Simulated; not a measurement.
# GeGa2Er3Mn3, a composed functional: a self-consistent calculation at fixed positions

Program: an electronic-structure code (development build), plane waves with its own PAW datasets. The cell is disordered. It was generated, and needn't be a real material.

## Input

Lengths are in Å, energies in eV and positions fractional. Keys for the starting density, mixing and convergence are left out.

```yaml
crystal:
  lattice:
    - [5.960876, 1.188515, 0.530655]
    - [-0.772533, 6.036545, -0.653662]
    - [-0.727241, -0.029759, 5.268432]
  atoms:
    - { symbol: Ge, position: [0.059323, 0.149676, 0.209267] }
    - { symbol: Ga, position: [0.735679, 0.485499, 0.833731] }
    - { symbol: Ga, position: [0.36102, 0.168563, 0.933241] }
    - { symbol: Er, position: [0.477153, 0.262029, 0.447604] }
    - { symbol: Er, position: [0.948248, 0.065161, 0.692263] }
    - { symbol: Er, position: [0.178744, 0.59459, 0.839088] }
    - { symbol: Mn, position: [0.967656, 0.557018, 0.323159] }
    - { symbol: Mn, position: [0.546009, 0.674112, 0.214325] }
    - { symbol: Mn, position: [0.541812, 0.837169, 0.689245] }
kpoints:
  mp_grid: { grid: [3, 3, 4], shift: [0.5, 0.0, 0.5] }
magnetization:
  spin_polarized: false
scf:
  occupations: { method: methfessel_paxton, width: 0.11 }
  lower_state_search: "off"
hamiltonian:
  pseudopotentials: { kind: paw }
  xc: { exchange: { rpw86: 0.31, rpbe: 0.69 }, correlation: pbe }
basis:
  ecutwfc: 420
```

## Result

- Free energy: -59968.5938 eV per cell, -6663.1771 eV per atom (its zero depends on the PAW datasets)
- Energy extrapolated to zero smearing: -59968.5941 eV per cell
- Valence electrons: 151
- k-points at the start of the run: 18
- Spin: not polarised

Electrons near each atom are the smooth valence density's integral over a sphere (radii in Å: Ge 1.40, Ga 1.40, Er 1.40, Mn 1.40). The spheres may overlap, only waves up to 11 Å⁻¹ are summed, and the values aren't ionic charges.

| Atom | Electrons |
|---|---|
| Ge 1 | 13.03 |
| Ga 2 | 12.12 |
| Ga 3 | 12.25 |
| Er 4 | 20.08 |
| Er 5 | 20.09 |
| Er 6 | 20.11 |
| Mn 7 | 14.13 |
| Mn 8 | 14.15 |
| Mn 9 | 14.31 |

Long-wave Fourier components of the smooth valence density, as its integral over the cell times exp(-iG·r), in electrons:

| h k l | d, Å | Re | Im |
|---|---|---|---|
| 1 0 0 | 6.085 | -2.11 | -5.87 |
| 0 1 0 | 6.084 | -10.1 | -9.30 |
| 0 0 1 | 5.290 | -3.16 | 17.6 |
| 1 1 0 | 4.426 | -5.84 | -5.21 |
| 1 -1 0 | 4.188 | 9.67 | 3.20 |
| 0 1 -1 | 4.186 | -2.59 | -2.07 |
| 1 0 -1 | 4.080 | 6.67 | -15.4 |
| 1 0 1 | 3.909 | 6.71 | -9.27 |
| 0 1 1 | 3.823 | -15.6 | 19.8 |
| 1 1 -1 | 3.571 | 9.14 | -24.9 |
| 1 -1 1 | 3.338 | -13.4 | -7.12 |
| 1 1 1 | 3.242 | -12.8 | 0.19 |
| 1 -1 -1 | 3.232 | 9.04 | 14.1 |
| 2 0 0 | 3.042 | 40.5 | -4.41 |

This state isn't known to be the ground state.
